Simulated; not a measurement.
# O10Sr2CsTa3, PBE: a self-consistent calculation at fixed positions

Program: an electronic-structure code (development build), plane waves with its own PAW datasets. The cell is strained, with displaced atoms. It was generated, and needn't be a real material.

## Input

Lengths are in Å, energies in eV and positions fractional. Keys for the starting density, mixing and convergence are left out.

```yaml
crystal:
  lattice:
    - [3.89856509, 0.00500958, -0.01945296]
    - [0.00500958, 3.91470242, 0.00743649]
    - [-0.07751199, 0.02963132, 15.55542522]
  atoms:
    - { symbol: O, position: [0.00201661, 0.49781785, 0.26055489] }
    - { symbol: O, position: [0.49386446, 0.98546601, 0.25099787] }
    - { symbol: O, position: [0.00798151, 0.49157382, 0.73921304] }
    - { symbol: O, position: [0.5044959, 0.99012822, 0.73791971] }
    - { symbol: Sr, position: [0.48993404, 0.48681883, 0.14492533] }
    - { symbol: Sr, position: [0.50997841, 0.49172726, 0.85346761] }
    - { symbol: O, position: [0.0213834, 0.01052734, 0.39616459] }
    - { symbol: O, position: [0.00585809, 0.99527218, 0.60383124] }
    - { symbol: Cs, position: [0.51801358, 0.50055877, 0.49936239] }
    - { symbol: Ta, position: [0.0157176, 0.00371689, 0.2822594] }
    - { symbol: Ta, position: [0.00493567, 0.99184091, 0.72392904] }
    - { symbol: O, position: [0.00483275, 0.99723337, 0.1228296] }
    - { symbol: O, position: [0.9890991, 0.00861015, 0.86619536] }
    - { symbol: O, position: [0.97245075, 0.51455009, 0.00417094] }
    - { symbol: O, position: [0.51531559, 0.02129019, 0.99121061] }
    - { symbol: Ta, position: [0.00967966, 0.99623697, 0.99732168] }
kpoints:
  mp_grid: { grid: [5, 5, 2], shift: [0.0, 0.0, 0.5] }
magnetization:
  spin_polarized: false
scf:
  occupations: { method: fermi_dirac, width: 0.0143 }
  lower_state_search: "off"
hamiltonian:
  pseudopotentials: { kind: paw }
  xc: pbe
basis:
  ecutwfc: 420
```

## Result

- Free energy: -48251.5370 eV per cell, -3015.7211 eV per atom (its zero depends on the PAW datasets)
- Energy extrapolated to zero smearing: -48251.5370 eV per cell
- Valence electrons: 128
- k-points at the start of the run: 25
- Spin: not polarised

Electrons near each atom are the smooth valence density's integral over a sphere (radii in Å: O 0.95, Sr 1.40, Cs 1.40, Ta 1.40). The spheres may overlap, only waves up to 11 Å⁻¹ are summed, and the values aren't ionic charges.

| Atom | Electrons |
|---|---|
| O 1 | 5.81 |
| O 2 | 5.81 |
| O 3 | 5.82 |
| O 4 | 5.83 |
| Sr 5 | 8.06 |
| Sr 6 | 8.07 |
| O 7 | 5.73 |
| O 8 | 5.65 |
| Cs 9 | 6.69 |
| Ta 10 | 12.12 |
| Ta 11 | 12.07 |
| O 12 | 5.73 |
| O 13 | 5.73 |
| O 14 | 5.83 |
| O 15 | 5.83 |
| Ta 16 | 12.11 |

Long-wave Fourier components of the smooth valence density, as the integral over the cell of the density times exp(-iG·r), in electrons:

| h k l | d, Å | Re | Im |
|---|---|---|---|
| 0 0 1 | 15.555 | 20.4 | 0.80 |
| 0 0 2 | 7.777 | -15.8 | 0.61 |
| 0 0 3 | 5.185 | 10.9 | -0.59 |
| 0 1 0 | 3.915 | 28.7 | -0.53 |
| 1 0 0 | 3.898 | 28.6 | -0.74 |
| 0 0 4 | 3.889 | 25.3 | 0.07 |
| 0 1 1 | 3.800 | 1.16 | 0.32 |
| 0 1 -1 | 3.793 | 1.90 | -1.38 |
| 1 0 -1 | 3.790 | 2.90 | 1.35 |
| 1 0 1 | 3.773 | -1.02 | 1.50 |
| 0 1 2 | 3.502 | -4.48 | 0.37 |
| 1 0 -2 | 3.499 | -4.85 | 1.79 |
| 0 1 -2 | 3.491 | -6.35 | -1.28 |
| 1 0 2 | 3.471 | -5.76 | 2.85 |

This state isn't known to be the ground state.
